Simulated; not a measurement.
# Nb2Au2C, a composed functional: a self-consistent calculation at fixed positions

Program: an electronic-structure code (development build), plane waves with its own PAW datasets. The cell is a known structure type with other elements put in, then strained and with its atoms displaced. It was generated, and needn't be a real material.

## Input

Lengths are in Å, energies in eV and positions fractional. Keys for the starting density, mixing and convergence are left out.

```yaml
crystal:
  lattice:
    - [3.192026, -0.050122, 0.004719]
    - [-1.63942, 2.930991, 0.043223]
    - [0.012338, 0.137616, 8.560813]
  atoms:
    - { symbol: Nb, position: [0.345962, 0.688071, 0.136234] }
    - { symbol: Nb, position: [0.707261, 0.361159, 0.859805] }
    - { symbol: Au, position: [0.350677, 0.681563, 0.661416] }
    - { symbol: Au, position: [0.633822, 0.366028, 0.355581] }
    - { symbol: C, position: [0.009847, 0.003879, 0.974754] }
kpoints:
  mp_grid: { grid: [6, 6, 2], shift: [0.0, 0.0, 0.0] }
magnetization:
  spin_polarized: false
scf:
  occupations: { method: fermi_dirac }
  lower_state_search: "off"
hamiltonian:
  pseudopotentials: { kind: paw }
  xc: { exchange: r2scan, correlation: pbe }
basis:
  ecutwfc: 500
```

## Result

- Free energy: -35701.5024 eV per cell, -7140.3005 eV per atom (its zero depends on the PAW datasets)
- Energy extrapolated to zero smearing: -35701.4560 eV per cell
- Valence electrons: 68
- k-points at the start of the run: 40
- Spin: not polarised

Electrons near each atom are the smooth valence density's integral over a sphere (radii in Å: Nb 1.40, Au 1.40, C 1.06). The spheres may overlap, only waves up to 11 Å⁻¹ are summed, and the values aren't ionic charges.

| Atom | Electrons |
|---|---|
| Nb 1 | 11.43 |
| Nb 2 | 11.89 |
| Au 3 | 18.13 |
| Au 4 | 17.96 |
| C 5 | 4.06 |

Long-wave Fourier components of the smooth valence density, as its integral over the cell times exp(-iG·r), in electrons:

| h k l | d, Å | Re | Im |
|---|---|---|---|
| 0 0 1 | 8.558 | -1.35 | 1.86 |
| 0 0 2 | 4.279 | -10.3 | 2.00 |
| 0 1 0 | 2.904 | -16.6 | 2.79 |
| 0 0 3 | 2.853 | 12.6 | -2.84 |
| 1 -1 0 | 2.833 | -11.4 | -1.39 |
| 0 1 1 | 2.777 | -1.94 | 1.35 |
| 1 0 0 | 2.761 | -16.5 | 0.10 |
| 0 1 -1 | 2.724 | 11.7 | -0.47 |
| 1 -1 -1 | 2.700 | 9.91 | 4.93 |
| 1 -1 1 | 2.680 | -7.41 | -1.64 |
| 1 0 1 | 2.642 | 11.7 | 1.85 |
| 1 0 -1 | 2.614 | 0.93 | -1.82 |
| 0 1 2 | 2.439 | 29.0 | -5.36 |
| 1 -1 -2 | 2.376 | -19.2 | -4.64 |

This state isn't known to be the ground state.
